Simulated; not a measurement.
# V4Te8, a composed functional: a self-consistent calculation at fixed positions

Program: an electronic-structure code (development build), plane waves with its own PAW datasets. The cell is a known structure type with other elements put in, then strained and with its atoms displaced. It was generated, and needn't be a real material.

## Input

Lengths are in Å, energies in eV and positions fractional. Keys for the starting density, mixing and convergence are left out.

```yaml
crystal:
  lattice:
    - [6.622263, 0.044865, -0.116111]
    - [0.024968, 3.460825, -0.000974]
    - [-0.260058, -0.003922, 14.172703]
  atoms:
    - { symbol: V, position: [0.532311, 0.03028, 0.98613] }
    - { symbol: V, position: [0.451202, 0.622631, 0.47938] }
    - { symbol: V, position: [0.927723, 0.489017, 0.992696] }
    - { symbol: V, position: [0.086805, 0.966105, 0.498926] }
    - { symbol: Te, position: [0.244758, 0.579348, 0.091023] }
    - { symbol: Te, position: [0.724764, 0.030083, 0.60972] }
    - { symbol: Te, position: [0.327114, 0.995378, 0.332403] }
    - { symbol: Te, position: [0.651249, 0.447831, 0.868553] }
    - { symbol: Te, position: [0.908254, 0.498208, 0.401047] }
    - { symbol: Te, position: [0.148417, 0.068512, 0.868555] }
    - { symbol: Te, position: [0.791078, 0.11186, 0.134958] }
    - { symbol: Te, position: [0.188685, 0.362931, 0.641041] }
kpoints:
  mp_grid: { grid: [3, 5, 2], shift: [0.5, 0.5, 0.0] }
magnetization:
  spin_polarized: false
scf:
  occupations: { method: fermi_dirac }
  lower_state_search: "off"
hamiltonian:
  pseudopotentials: { kind: paw }
  xc:
    exchange: { pbe: { weight: 1.0, kappa: 0.801, mu: 0.166 } }
    correlation: pbe
basis:
  ecutwfc: 420
```

## Result

- Free energy: -67033.7306 eV per cell, -5586.1442 eV per atom (its zero depends on the PAW datasets)
- Energy extrapolated to zero smearing: -67033.5337 eV per cell
- Valence electrons: 180
- k-points at the start of the run: 16
- Spin: not polarised

Electrons near each atom are the smooth valence density's integral over a sphere (radii in Å: V 1.40, Te 1.40). The spheres may overlap, only waves up to 11 Å⁻¹ are summed, and the values aren't ionic charges.

| Atom | Electrons |
|---|---|
| V 1 | 12.17 |
| V 2 | 11.85 |
| V 3 | 12.27 |
| V 4 | 12.42 |
| Te 5 | 14.10 |
| Te 6 | 13.97 |
| Te 7 | 14.06 |
| Te 8 | 14.32 |
| Te 9 | 14.21 |
| Te 10 | 14.03 |
| Te 11 | 14.10 |
| Te 12 | 14.08 |

Long-wave Fourier components of the smooth valence density, as the integral over the cell of the density times exp(-iG·r), in electrons:

| h k l | d, Å | Re | Im |
|---|---|---|---|
| 0 0 1 | 14.166 | 2.33 | 2.12 |
| 0 0 2 | 7.083 | 45.7 | 5.41 |
| 1 0 0 | 6.619 | 10.5 | -6.30 |
| 1 0 -1 | 6.081 | -1.38 | 12.0 |
| 1 0 1 | 5.915 | -8.28 | 11.0 |
| 1 0 -2 | 4.925 | -0.97 | 8.57 |
| 1 0 2 | 4.752 | 7.84 | -0.53 |
| 0 0 3 | 4.722 | 1.66 | 1.01 |
| 1 0 -3 | 3.911 | 3.78 | 2.89 |
| 1 0 3 | 3.780 | -8.69 | -14.0 |
| 0 0 4 | 3.542 | -36.5 | -1.77 |
| 0 1 0 | 3.461 | 4.13 | -13.4 |
| 0 1 -1 | 3.362 | -17.4 | -7.68 |
| 0 1 1 | 3.362 | 6.03 | -11.4 |

This state isn't known to be the ground state.
